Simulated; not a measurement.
# O6HfMo2H6, PBEsol: a self-consistent calculation at fixed positions

Program: an electronic-structure code (development build), plane waves with its own PAW datasets. The cell is a known structure type with other elements put in, at an estimated volume. It was generated, and needn't be a real material.

## Input

Lengths are in Å, energies in eV and positions fractional. Keys for the starting density, mixing and convergence are left out.

```yaml
crystal:
  lattice:
    - [2.90616358, 1.67787473, 4.58613104]
    - [-2.90616358, 1.67787473, 4.58613104]
    - [0.0, -3.35575046, 4.58613104]
  atoms:
    - { symbol: O, position: [0.587, 0.866, 0.29] }
    - { symbol: O, position: [0.29, 0.587, 0.866] }
    - { symbol: O, position: [0.866, 0.29, 0.587] }
    - { symbol: O, position: [0.413, 0.134, 0.71] }
    - { symbol: O, position: [0.71, 0.413, 0.134] }
    - { symbol: O, position: [0.134, 0.71, 0.413] }
    - { symbol: Hf, position: [0.5, 0.5, 0.5] }
    - { symbol: Mo, position: [0.8323, 0.8324, 0.8323], spin: 2.0 }
    - { symbol: Mo, position: [0.1677, 0.1676, 0.1677], spin: -2.0 }
    - { symbol: H, position: [0.64, 0.94, 0.37] }
    - { symbol: H, position: [0.37, 0.64, 0.94] }
    - { symbol: H, position: [0.94, 0.37, 0.64] }
    - { symbol: H, position: [0.36, 0.06, 0.63] }
    - { symbol: H, position: [0.63, 0.36, 0.06] }
    - { symbol: H, position: [0.06, 0.63, 0.36] }
kpoints:
  mp_grid: { grid: [4, 4, 4], shift: [0.5, 0.5, 0.5] }
magnetization:
  spin_polarized: true
scf:
  occupations: { method: methfessel_paxton, width: 0.0164 }
hamiltonian:
  pseudopotentials: { kind: paw }
  xc: pbesol
basis:
  ecutwfc: 420
```

## Result

- Free energy: -28848.3743 eV per cell, -1923.2250 eV per atom (its zero depends on the PAW datasets)
- Energy extrapolated to zero smearing: -28848.3744 eV per cell
- Valence electrons: 96
- k-points at the start of the run: 32
- Spin: collinear
- Total spin moment of the cell: about -1.7 μB

Electrons near each atom are the smooth valence density's integral over a sphere (radii in Å: O 0.95, Hf 1.40, Mo 1.40, H 0.66). The spheres may overlap, only waves up to 11 Å⁻¹ are summed, and the values aren't ionic charges. The spin moments are the program's own, from other spheres that don't overlap.

| Atom | Electrons | Spin moment, μB |
|---|---|---|
| O 1 | 5.91 | -0.01 |
| O 2 | 5.91 | -0.01 |
| O 3 | 5.91 | -0.01 |
| O 4 | 5.91 | -0.01 |
| O 5 | 5.91 | -0.01 |
| O 6 | 5.91 | -0.01 |
| Hf 7 | 24.91 | 0.00 |
| Mo 8 | 12.41 | -0.54 |
| Mo 9 | 12.41 | -0.54 |
| H 10 | 1.09 | 0.00 |
| H 11 | 1.09 | 0.00 |
| H 12 | 1.09 | 0.00 |
| H 13 | 1.09 | 0.00 |
| H 14 | 1.09 | 0.00 |
| H 15 | 1.09 | 0.00 |

Long-wave Fourier components of the smooth valence density, as its integral over the cell times exp(-iG·r), in electrons:

| h k l | d, Å | Re | Im |
|---|---|---|---|
| 0 0 1 | 4.727 | -16.1 | 0.00 |
| 1 0 0 | 4.727 | -16.1 | 0.00 |
| 0 1 0 | 4.727 | -16.1 | 0.00 |
| 1 1 1 | 4.586 | -39.7 | 0.00 |
| 1 1 0 | 4.062 | 13.1 | 0.00 |
| 1 0 1 | 4.062 | 13.1 | 0.00 |
| 0 1 1 | 4.062 | 13.1 | 0.00 |
| 1 0 -1 | 2.906 | 19.0 | 0.00 |
| 0 1 -1 | 2.906 | 19.0 | 0.00 |
| 1 -1 0 | 2.906 | 19.0 | 0.00 |
| 1 1 2 | 2.840 | 7.01 | 0.00 |
| 2 1 1 | 2.840 | 7.01 | 0.00 |
| 1 2 1 | 2.840 | 7.00 | 0.00 |
| 1 1 -1 | 2.476 | -3.67 | 0.00 |

This state isn't known to be the ground state.
